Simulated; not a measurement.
# Na5SCoO2, PBE: a self-consistent calculation at fixed positions

Program: an electronic-structure code (development build), plane waves with its own PAW datasets. The cell is strained, with displaced atoms. It was generated, and needn't be a real material.

## Input

Lengths are in Å, energies in eV and positions fractional. Keys for the starting density, mixing and convergence are left out.

```yaml
crystal:
  lattice:
    - [4.569613, 0.006559, 0.100299]
    - [0.006559, 4.643352, 0.174373]
    - [0.175731, 0.305514, 8.343711]
  atoms:
    - { symbol: Na, position: [0.009331, 0.026458, 0.503678] }
    - { symbol: S, position: [0.53375, 0.465861, 0.51889] }
    - { symbol: Na, position: [0.036915, 0.48441, 0.235209] }
    - { symbol: Na, position: [0.515825, 0.994872, 0.249733] }
    - { symbol: Na, position: [0.965858, 0.53012, 0.730691] }
    - { symbol: Na, position: [0.514102, 0.991024, 0.726036] }
    - { symbol: Co, position: [0.993294, 0.986936, 0.976481] }
    - { symbol: O, position: [0.988977, 0.992723, 0.226553] }
    - { symbol: O, position: [0.029655, 0.008081, 0.791991] }
kpoints:
  mp_grid: { grid: [4, 4, 2], shift: [0.0, 0.5, 0.0] }
magnetization:
  spin_polarized: false
scf:
  occupations: { method: fermi_dirac }
  lower_state_search: "off"
hamiltonian:
  pseudopotentials: { kind: paw }
  xc: pbe
basis:
  ecutwfc: 420
```

## Result

- Free energy: -14597.5548 eV per cell, -1621.9505 eV per atom (its zero depends on the PAW datasets)
- Energy extrapolated to zero smearing: -14597.4006 eV per cell
- Valence electrons: 80
- k-points at the start of the run: 16
- Spin: not polarised

Electrons near each atom are the smooth valence density's integral over a sphere (radii in Å: Na 1.40, S 1.32, Co 1.39, O 0.95). The spheres may overlap, only waves up to 11 Å⁻¹ are summed, and the values aren't ionic charges.

| Atom | Electrons |
|---|---|
| Na 1 | 8.33 |
| S 2 | 5.26 |
| Na 3 | 8.33 |
| Na 4 | 8.39 |
| Na 5 | 8.36 |
| Na 6 | 8.40 |
| Co 7 | 17.67 |
| O 8 | 5.58 |
| O 9 | 5.87 |

Long-wave Fourier components of the smooth valence density, as its integral over the cell times exp(-iG·r), in electrons:

| h k l | d, Å | Re | Im |
|---|---|---|---|
| 0 0 1 | 8.321 | 3.03 | 2.92 |
| 0 1 0 | 4.634 | 29.0 | 0.32 |
| 1 0 0 | 4.566 | 28.5 | 1.83 |
| 0 1 1 | 4.182 | 10.3 | 4.52 |
| 0 0 2 | 4.160 | -13.5 | -1.35 |
| 1 0 1 | 4.078 | 11.6 | 1.05 |
| 1 0 -1 | 3.933 | 15.4 | -1.96 |
| 0 1 -1 | 3.927 | 13.4 | 1.35 |
| 1 1 0 | 3.253 | 4.56 | 0.95 |
| 1 -1 0 | 3.252 | 5.58 | -0.17 |
| 0 1 2 | 3.216 | 7.30 | 4.09 |
| 1 0 2 | 3.143 | 8.74 | 4.34 |
| 1 1 1 | 3.119 | 8.71 | 5.09 |
| 1 -1 -1 | 3.051 | 0.63 | -2.28 |

This state isn't known to be the ground state.
